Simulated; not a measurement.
# Fe6Bi2Te6, r2SCAN: a self-consistent calculation at fixed positions

Program: an electronic-structure code (development build), plane waves with its own PAW datasets. The cell is a known structure type with other elements put in, then strained and with its atoms displaced. It was generated, and needn't be a real material.

## Input

Lengths are in Å, energies in eV and positions fractional. Keys for the starting density, mixing and convergence are left out.

```yaml
crystal:
  lattice:
    - [9.388058, -0.010932, -0.08688]
    - [-4.703497, 8.025662, -0.009024]
    - [-0.03924, -0.027362, 4.293098]
  atoms:
    - { symbol: Fe, position: [0.171267, 0.116708, 0.261192] }
    - { symbol: Fe, position: [0.036677, 0.198135, 0.747033] }
    - { symbol: Fe, position: [0.839079, 0.978385, 0.235803] }
    - { symbol: Fe, position: [0.83015, 0.849514, 0.737207] }
    - { symbol: Fe, position: [0.988881, 0.849275, 0.23123] }
    - { symbol: Fe, position: [0.15681, 0.971239, 0.703965] }
    - { symbol: Bi, position: [0.658498, 0.336565, 0.241864] }
    - { symbol: Bi, position: [0.341561, 0.680014, 0.777387] }
    - { symbol: Te, position: [0.049267, 0.354256, 0.213892] }
    - { symbol: Te, position: [0.715852, 0.070283, 0.718361] }
    - { symbol: Te, position: [0.637426, 0.689324, 0.278197] }
    - { symbol: Te, position: [0.958171, 0.641765, 0.759107] }
    - { symbol: Te, position: [0.314267, 0.96765, 0.217671] }
    - { symbol: Te, position: [0.359854, 0.341208, 0.754543] }
kpoints:
  mp_grid: { grid: [3, 3, 4], shift: [0.0, 0.0, 0.5] }
magnetization:
  spin_polarized: false
scf:
  occupations: { method: gaussian, width: 0.051 }
  lower_state_search: "off"
hamiltonian:
  pseudopotentials: { kind: paw }
  xc: r2scan
basis:
  ecutwfc: 500
```

## Result

- Free energy: -93698.1725 eV per cell, -6692.7266 eV per atom (its zero depends on the PAW datasets)
- Energy extrapolated to zero smearing: -93698.1572 eV per cell
- Valence electrons: 222
- k-points at the start of the run: 18
- Spin: not polarised

Electrons near each atom are the smooth valence density's integral over a sphere (radii in Å: Fe 1.40, Bi 1.40, Te 1.40). The spheres may overlap, only waves up to 11 Å⁻¹ are summed, and the values aren't ionic charges.

| Atom | Electrons |
|---|---|
| Fe 1 | 16.01 |
| Fe 2 | 15.76 |
| Fe 3 | 15.97 |
| Fe 4 | 15.80 |
| Fe 5 | 16.05 |
| Fe 6 | 15.85 |
| Bi 7 | 12.64 |
| Bi 8 | 12.64 |
| Te 9 | 14.10 |
| Te 10 | 14.08 |
| Te 11 | 14.18 |
| Te 12 | 14.07 |
| Te 13 | 14.24 |
| Te 14 | 14.05 |

Long-wave Fourier components of the smooth valence density, as its integral over the cell times exp(-iG·r), in electrons:

| h k l | d, Å | Re | Im |
|---|---|---|---|
| 1 -1 0 | 8.110 | 50.0 | -2.06 |
| 1 0 0 | 8.092 | 46.6 | -2.22 |
| 0 1 0 | 8.020 | 47.2 | 3.28 |
| 2 -1 0 | 4.693 | 0.07 | 0.61 |
| 1 -2 0 | 4.651 | 6.58 | -13.0 |
| 1 1 0 | 4.641 | 7.17 | -0.48 |
| 0 0 1 | 4.292 | 0.67 | -0.06 |
| 2 -2 0 | 4.055 | -10.7 | 1.16 |
| 2 0 0 | 4.046 | -11.6 | -1.65 |
| 0 2 0 | 4.010 | -4.03 | 11.3 |
| 1 0 -1 | 3.828 | -7.22 | -5.91 |
| 1 -1 -1 | 3.808 | 9.27 | 7.04 |
| 0 1 -1 | 3.805 | -0.46 | 7.75 |
| 1 -1 1 | 3.779 | -20.1 | -3.88 |

This state isn't known to be the ground state.
